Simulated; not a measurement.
# Ca3H2Ga8, r2SCAN: a self-consistent calculation at fixed positions

Program: an electronic-structure code (development build), plane waves with its own PAW datasets. The cell is a known structure type with other elements put in, at an estimated volume. It was generated, and needn't be a real material.

## Input

Lengths are in Å, energies in eV and positions fractional. Keys for the starting density, mixing and convergence are left out.

```yaml
crystal:
  lattice:
    - [5.765186, 0.0, 0.0]
    - [-2.882593, 4.9928, 0.0]
    - [-2.882593, 1.664267, 6.837007]
  atoms:
    - { symbol: Ca, position: [0.0, 0.0, 0.0] }
    - { symbol: Ca, position: [0.2036, 0.7964, 0.6108] }
    - { symbol: Ca, position: [0.7964, 0.2036, 0.3892] }
    - { symbol: H, position: [0.4052, 0.5948, 0.2156] }
    - { symbol: H, position: [0.5948, 0.4052, 0.7844] }
    - { symbol: Ga, position: [0.3235, 0.6765, 0.9705] }
    - { symbol: Ga, position: [0.6765, 0.3235, 0.0295] }
    - { symbol: Ga, position: [0.2736, 0.7264, 0.2981] }
    - { symbol: Ga, position: [0.2736, 0.2491, 0.2981] }
    - { symbol: Ga, position: [0.7509, 0.7264, 0.2981] }
    - { symbol: Ga, position: [0.7264, 0.2736, 0.7019] }
    - { symbol: Ga, position: [0.2491, 0.2736, 0.7019] }
    - { symbol: Ga, position: [0.7264, 0.7509, 0.7019] }
kpoints:
  mp_grid: { grid: [4, 4, 3], shift: [0.0, 0.0, 0.0] }
magnetization:
  spin_polarized: false
scf:
  occupations: { method: tetrahedron }
  lower_state_search: "off"
hamiltonian:
  pseudopotentials: { kind: paw }
  xc: r2scan
basis:
  ecutwfc: 500
```

## Result

- Free energy: -35814.2240 eV per cell, -2754.9403 eV per atom (its zero depends on the PAW datasets)
- Valence electrons: 136
- k-points at the start of the run: 17
- Spin: not polarised

Electrons near each atom are the smooth valence density's integral over a sphere (radii in Å: Ca 1.40, H 0.66, Ga 1.40). The spheres may overlap, only waves up to 11 Å⁻¹ are summed, and the values aren't ionic charges.

| Atom | Electrons |
|---|---|
| Ca 1 | 8.88 |
| Ca 2 | 8.82 |
| Ca 3 | 8.82 |
| H 4 | 0.83 |
| H 5 | 0.83 |
| Ga 6 | 12.13 |
| Ga 7 | 12.13 |
| Ga 8 | 12.28 |
| Ga 9 | 12.28 |
| Ga 10 | 12.28 |
| Ga 11 | 12.28 |
| Ga 12 | 12.28 |
| Ga 13 | 12.28 |

Long-wave Fourier components of the smooth valence density, as its integral over the cell times exp(-iG·r), in electrons:

| h k l | d, Å | Re | Im |
|---|---|---|---|
| 0 0 1 | 6.837 | -2.16 | 0.00 |
| 0 1 0 | 4.851 | -5.44 | 0.00 |
| 1 0 0 | 4.851 | -5.44 | 0.00 |
| 1 -1 -1 | 4.851 | -5.43 | 0.00 |
| 0 1 1 | 4.489 | 4.64 | 0.00 |
| 1 0 -1 | 4.489 | 4.64 | 0.00 |
| 1 -1 0 | 4.489 | 4.64 | 0.00 |
| 0 1 -1 | 3.577 | -11.7 | 0.00 |
| 1 0 1 | 3.577 | -11.7 | 0.00 |
| 1 -1 -2 | 3.577 | -11.7 | 0.00 |
| 0 0 2 | 3.418 | -22.7 | 0.00 |
| 0 1 2 | 3.170 | -0.98 | 0.00 |
| 1 0 -2 | 3.170 | -0.98 | 0.00 |
| 1 -1 1 | 3.170 | -0.99 | 0.00 |

This state isn't known to be the ground state.
